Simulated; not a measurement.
# Cl2O8Cu4As2, r2SCAN: a self-consistent calculation at fixed positions

Program: an electronic-structure code (development build), plane waves with its own PAW datasets. The cell is strained, with displaced atoms. It was generated, and needn't be a real material.

## Input

Lengths are in Å, energies in eV and positions fractional. Keys for the starting density, mixing and convergence are left out.

```yaml
crystal:
  lattice:
    - [7.143487, 0.111001, -0.179068]
    - [0.106352, 6.645075, 0.077546]
    - [-0.228393, 0.056443, 4.879727]
  atoms:
    - { symbol: Cl, position: [0.245815, 0.250091, 0.831463] }
    - { symbol: Cl, position: [0.752604, 0.748481, 0.155528] }
    - { symbol: O, position: [0.20356, 0.553529, 0.304838] }
    - { symbol: O, position: [0.804383, 0.045776, 0.690807] }
    - { symbol: O, position: [0.805047, 0.445348, 0.696544] }
    - { symbol: O, position: [0.194549, 0.954536, 0.298845] }
    - { symbol: Cu, position: [0.994781, 0.005755, 0.008599] }
    - { symbol: Cu, position: [0.002848, 0.500519, 0.989582] }
    - { symbol: O, position: [0.44578, 0.751454, 0.665991] }
    - { symbol: O, position: [0.554207, 0.251548, 0.33432] }
    - { symbol: O, position: [0.062678, 0.754446, 0.753802] }
    - { symbol: O, position: [0.932626, 0.251963, 0.240265] }
    - { symbol: Cu, position: [0.265701, 0.243164, 0.360919] }
    - { symbol: Cu, position: [0.71989, 0.749327, 0.647481] }
    - { symbol: As, position: [0.248904, 0.752778, 0.51428] }
    - { symbol: As, position: [0.75534, 0.244376, 0.492154] }
kpoints:
  mp_grid: { grid: [3, 3, 4], shift: [0.5, 0.5, 0.5] }
magnetization:
  spin_polarized: false
scf:
  occupations: { method: fermi_dirac, width: 0.0846 }
  lower_state_search: "off"
hamiltonian:
  pseudopotentials: { kind: paw }
  xc: r2scan
basis:
  ecutwfc: 500
```

## Result

- Free energy: -42962.4568 eV per cell, -2685.1536 eV per atom (its zero depends on the PAW datasets)
- Energy extrapolated to zero smearing: -42962.2999 eV per cell
- Valence electrons: 168
- k-points at the start of the run: 18
- Spin: not polarised

Electrons near each atom are the smooth valence density's integral over a sphere (radii in Å: Cl 1.28, O 0.95, Cu 1.40, As 1.40). The spheres may overlap, only waves up to 11 Å⁻¹ are summed, and the values aren't ionic charges.

| Atom | Electrons |
|---|---|
| Cl 1 | 6.26 |
| Cl 2 | 6.25 |
| O 3 | 5.76 |
| O 4 | 5.87 |
| O 5 | 5.78 |
| O 6 | 5.81 |
| Cu 7 | 18.60 |
| Cu 8 | 18.49 |
| O 9 | 5.95 |
| O 10 | 5.87 |
| O 11 | 5.65 |
| O 12 | 5.68 |
| Cu 13 | 18.43 |
| Cu 14 | 18.45 |
| As 15 | 16.82 |
| As 16 | 16.92 |

Long-wave Fourier components of the smooth valence density, as its integral over the cell times exp(-iG·r), in electrons:

| h k l | d, Å | Re | Im |
|---|---|---|---|
| 1 0 0 | 7.124 | 38.4 | 0.11 |
| 0 1 0 | 6.641 | 1.55 | -0.62 |
| 1 1 0 | 4.940 | -4.86 | -2.24 |
| 0 0 1 | 4.871 | -18.3 | 1.36 |
| 1 -1 0 | 4.780 | 5.48 | 2.66 |
| 1 0 -1 | 4.164 | 64.1 | 1.92 |
| 0 1 1 | 3.975 | -32.7 | -1.86 |
| 1 0 1 | 3.892 | 10.8 | 0.45 |
| 0 1 -1 | 3.882 | 30.5 | 2.65 |
| 2 0 0 | 3.562 | -29.6 | -1.17 |
| 1 -1 -1 | 3.531 | 15.1 | 2.00 |
| 1 1 -1 | 3.525 | -14.2 | 3.31 |
| 1 1 1 | 3.415 | -5.86 | -1.10 |
| 0 2 0 | 3.321 | -32.2 | -2.45 |

This state isn't known to be the ground state.
